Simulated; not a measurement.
# CsClO4, BLYP: a self-consistent calculation at fixed positions

Program: an electronic-structure code (development build), plane waves with its own PAW datasets. The cell is a crystal's, with a point defect. It was generated, and needn't be a real material.

## Input

Lengths are in Å, energies in eV and positions fractional. Keys for the starting density, mixing and convergence are left out.

```yaml
crystal:
  lattice:
    - [-0.09105, 3.881295, 3.735353]
    - [3.710595, -0.156882, 3.801185]
    - [3.627059, 3.863592, -0.073347]
  atoms:
    - { symbol: Cs, position: [0.507832, 0.511097, 0.470754] }
    - { symbol: Cl, position: [0.000726, 0.025271, 0.008198] }
    - { symbol: O, position: [0.121891, 0.153578, 0.097757] }
    - { symbol: O, position: [0.616726, 0.124495, 0.144298] }
    - { symbol: O, position: [0.133017, 0.137328, 0.603215] }
    - { symbol: O, position: [0.162578, 0.633212, 0.105513] }
kpoints:
  mp_grid: { grid: [4, 4, 4], shift: [0.0, 0.0, 0.5] }
magnetization:
  spin_polarized: false
scf:
  occupations: { method: fermi_dirac }
  lower_state_search: "off"
hamiltonian:
  pseudopotentials: { kind: paw }
  xc: blyp
basis:
  ecutwfc: 420
```

## Result

- Free energy: -9041.4710 eV per cell, -1506.9118 eV per atom (its zero depends on the PAW datasets)
- Energy extrapolated to zero smearing: -9041.4703 eV per cell
- Valence electrons: 40
- k-points at the start of the run: 32
- Spin: not polarised

Electrons near each atom are the smooth valence density's integral over a sphere (radii in Å: Cs 1.40, Cl 1.28, O 0.95). The spheres may overlap, only waves up to 11 Å⁻¹ are summed, and the values aren't ionic charges.

| Atom | Electrons |
|---|---|
| Cs 1 | 6.72 |
| Cl 2 | 7.85 |
| O 3 | 5.85 |
| O 4 | 5.52 |
| O 5 | 5.46 |
| O 6 | 5.46 |

Long-wave Fourier components of the smooth valence density, as its integral over the cell times exp(-iG·r), in electrons:

| h k l | d, Å | Re | Im |
|---|---|---|---|
| 0 1 0 | 4.525 | 5.84 | -8.45 |
| 1 0 0 | 4.427 | 5.47 | -8.25 |
| 0 0 1 | 4.396 | 6.80 | -8.32 |
| 1 1 1 | 4.289 | 7.51 | 5.25 |
| 1 0 1 | 3.946 | 9.13 | 0.52 |
| 1 1 0 | 3.803 | 8.18 | -1.29 |
| 0 1 1 | 3.712 | 6.95 | -0.20 |
| 0 1 -1 | 2.789 | 4.88 | -0.22 |
| 1 -1 0 | 2.767 | 4.94 | 1.98 |
| 2 1 1 | 2.690 | 4.29 | -2.29 |
| 1 0 -1 | 2.660 | 4.34 | -2.33 |
| 1 2 1 | 2.652 | 4.50 | 0.13 |
| 1 1 2 | 2.644 | 4.37 | -2.33 |
| 1 -1 1 | 2.413 | -4.01 | 6.18 |

This state isn't known to be the ground state.
